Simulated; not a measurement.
# Sr2Cu6Br5, a composed functional: a self-consistent calculation at fixed positions

Program: an electronic-structure code (development build), plane waves with its own PAW datasets. The cell is a known structure type with other elements put in, then strained and with its atoms displaced. It was generated, and needn't be a real material.

## Input

Lengths are in Å, energies in eV and positions fractional. Keys for the starting density, mixing and convergence are left out.

```yaml
crystal:
  lattice:
    - [-0.016082, 4.473079, -0.000479]
    - [4.452957, -0.016082, -0.002267]
    - [2.225224, 2.229933, -13.368075]
  atoms:
    - { symbol: Sr, position: [0.357922, 0.393145, 0.297136] }
    - { symbol: Sr, position: [0.654119, 0.687525, 0.687269] }
    - { symbol: Cu, position: [0.012467, 0.563923, 0.874732] }
    - { symbol: Cu, position: [0.534363, 0.038195, 0.878417] }
    - { symbol: Cu, position: [0.910585, 0.459081, 0.119325] }
    - { symbol: Cu, position: [0.415641, 0.920898, 0.095023] }
    - { symbol: Cu, position: [0.704471, 0.23431, 0.500865] }
    - { symbol: Cu, position: [0.275481, 0.801304, 0.495884] }
    - { symbol: Br, position: [0.458707, 0.507915, 0.002179] }
    - { symbol: Br, position: [0.073926, 0.130289, 0.794926] }
    - { symbol: Br, position: [0.82513, 0.937778, 0.230446] }
    - { symbol: Br, position: [0.187836, 0.15205, 0.605453] }
    - { symbol: Br, position: [0.84211, 0.776212, 0.3894] }
kpoints:
  mp_grid: { grid: [4, 4, 2], shift: [0.5, 0.0, 0.5] }
magnetization:
  spin_polarized: false
scf:
  occupations: { method: gaussian, width: 0.0294 }
  lower_state_search: "off"
hamiltonian:
  pseudopotentials: { kind: paw }
  xc: { exchange: r2scan, correlation: pbe }
basis:
  ecutwfc: 500
```

## Result

- Free energy: -60849.4079 eV per cell, -4680.7237 eV per atom (its zero depends on the PAW datasets)
- Energy extrapolated to zero smearing: -60849.4064 eV per cell
- Valence electrons: 169
- k-points at the start of the run: 16
- Spin: not polarised

Electrons near each atom are the smooth valence density's integral over a sphere (radii in Å: Sr 1.40, Cu 1.40, Br 1.40). The spheres may overlap, only waves up to 11 Å⁻¹ are summed, and the values aren't ionic charges.

| Atom | Electrons |
|---|---|
| Sr 1 | 8.04 |
| Sr 2 | 8.02 |
| Cu 3 | 18.41 |
| Cu 4 | 18.34 |
| Cu 5 | 18.27 |
| Cu 6 | 18.30 |
| Cu 7 | 18.36 |
| Cu 8 | 18.46 |
| Br 9 | 6.16 |
| Br 10 | 6.36 |
| Br 11 | 6.44 |
| Br 12 | 6.35 |
| Br 13 | 6.48 |

Long-wave Fourier components of the smooth valence density, as its integral over the cell times exp(-iG·r), in electrons:

| h k l | d, Å | Re | Im |
|---|---|---|---|
| 0 0 1 | 13.367 | 11.0 | 1.75 |
| 0 0 2 | 6.683 | 29.5 | 2.36 |
| 0 0 3 | 4.456 | -55.6 | -3.14 |
| 1 0 1 | 4.412 | 2.52 | 1.18 |
| 1 0 0 | 4.412 | -9.14 | 3.01 |
| 0 1 1 | 4.393 | -8.18 | 9.44 |
| 0 1 0 | 4.392 | 4.89 | 6.89 |
| 1 0 2 | 3.998 | -14.1 | -3.51 |
| 1 0 -1 | 3.997 | 2.03 | -0.51 |
| 0 1 2 | 3.985 | 7.90 | 3.32 |
| 0 1 -1 | 3.982 | -9.30 | -1.48 |
| 1 0 3 | 3.431 | -8.12 | -3.76 |
| 1 0 -2 | 3.430 | -14.2 | -6.90 |
| 0 1 3 | 3.423 | 0.63 | 4.23 |

This state isn't known to be the ground state.
